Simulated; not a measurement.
# DyPd3Si, a composed functional: a self-consistent calculation at fixed positions

Program: an electronic-structure code (development build), plane waves with its own PAW datasets. The cell is a known structure type with other elements put in, at an estimated volume. It was generated, and needn't be a real material.

## Input

Lengths are in Å, energies in eV and positions fractional. Keys for the starting density, mixing and convergence are left out.

```yaml
crystal:
  lattice:
    - [4.337049, 0.0, 0.0]
    - [0.0, 4.337049, 0.0]
    - [0.0, 0.0, 4.337049]
  atoms:
    - { symbol: Dy, position: [0.0, 0.0, 0.0] }
    - { symbol: Pd, position: [0.0, 0.5, 0.5] }
    - { symbol: Pd, position: [0.5, 0.0, 0.5] }
    - { symbol: Pd, position: [0.5, 0.5, 0.0] }
    - { symbol: Si, position: [0.5, 0.5, 0.5] }
kpoints:
  mp_grid: { grid: [4, 4, 4], shift: [0.0, 0.0, 0.0] }
magnetization:
  spin_polarized: false
scf:
  occupations: { method: fermi_dirac, width: 0.1474 }
  lower_state_search: standard
hamiltonian:
  pseudopotentials: { kind: paw }
  xc: { exchange: r2scan, correlation: pbesol }
basis:
  ecutwfc: 500
```

## Result

- Free energy: -32250.0567 eV per cell, -6450.0113 eV per atom (its zero depends on the PAW datasets)
- Energy extrapolated to zero smearing: -32249.7618 eV per cell
- Valence electrons: 78
- k-points at the start of the run: 36 (the crystal's symmetry wasn't imposed)
- Spin: not polarised

Electrons near each atom are the smooth valence density's integral over a sphere (radii in Å: Dy 1.40, Pd 1.40, Si 1.40). The spheres may overlap, only waves up to 11 Å⁻¹ are summed, and the values aren't ionic charges.

| Atom | Electrons |
|---|---|
| Dy 1 | 17.79 |
| Pd 2 | 17.76 |
| Pd 3 | 17.76 |
| Pd 4 | 17.76 |
| Si 5 | 5.35 |

Long-wave Fourier components of the smooth valence density, as its integral over the cell times exp(-iG·r), in electrons:

| h k l | d, Å | Re | Im |
|---|---|---|---|
| 0 0 1 | 4.337 | -1.21 | 0.00 |
| 0 1 0 | 4.337 | -1.21 | 0.00 |
| 1 0 0 | 4.337 | -1.21 | 0.00 |
| 0 1 1 | 3.067 | 2.04 | 0.00 |
| 0 1 -1 | 3.067 | 2.04 | 0.00 |
| 1 0 1 | 3.067 | 2.04 | 0.00 |
| 1 0 -1 | 3.067 | 2.04 | 0.00 |
| 1 1 0 | 3.067 | 2.04 | 0.00 |
| 1 -1 0 | 3.067 | 2.04 | 0.00 |
| 1 1 1 | 2.504 | 40.0 | 0.00 |
| 1 1 -1 | 2.504 | 40.0 | 0.00 |
| 1 -1 1 | 2.504 | 40.0 | 0.00 |
| 1 -1 -1 | 2.504 | 40.0 | 0.00 |
| 0 0 2 | 2.168 | 34.6 | 0.00 |

This state isn't known to be the ground state.
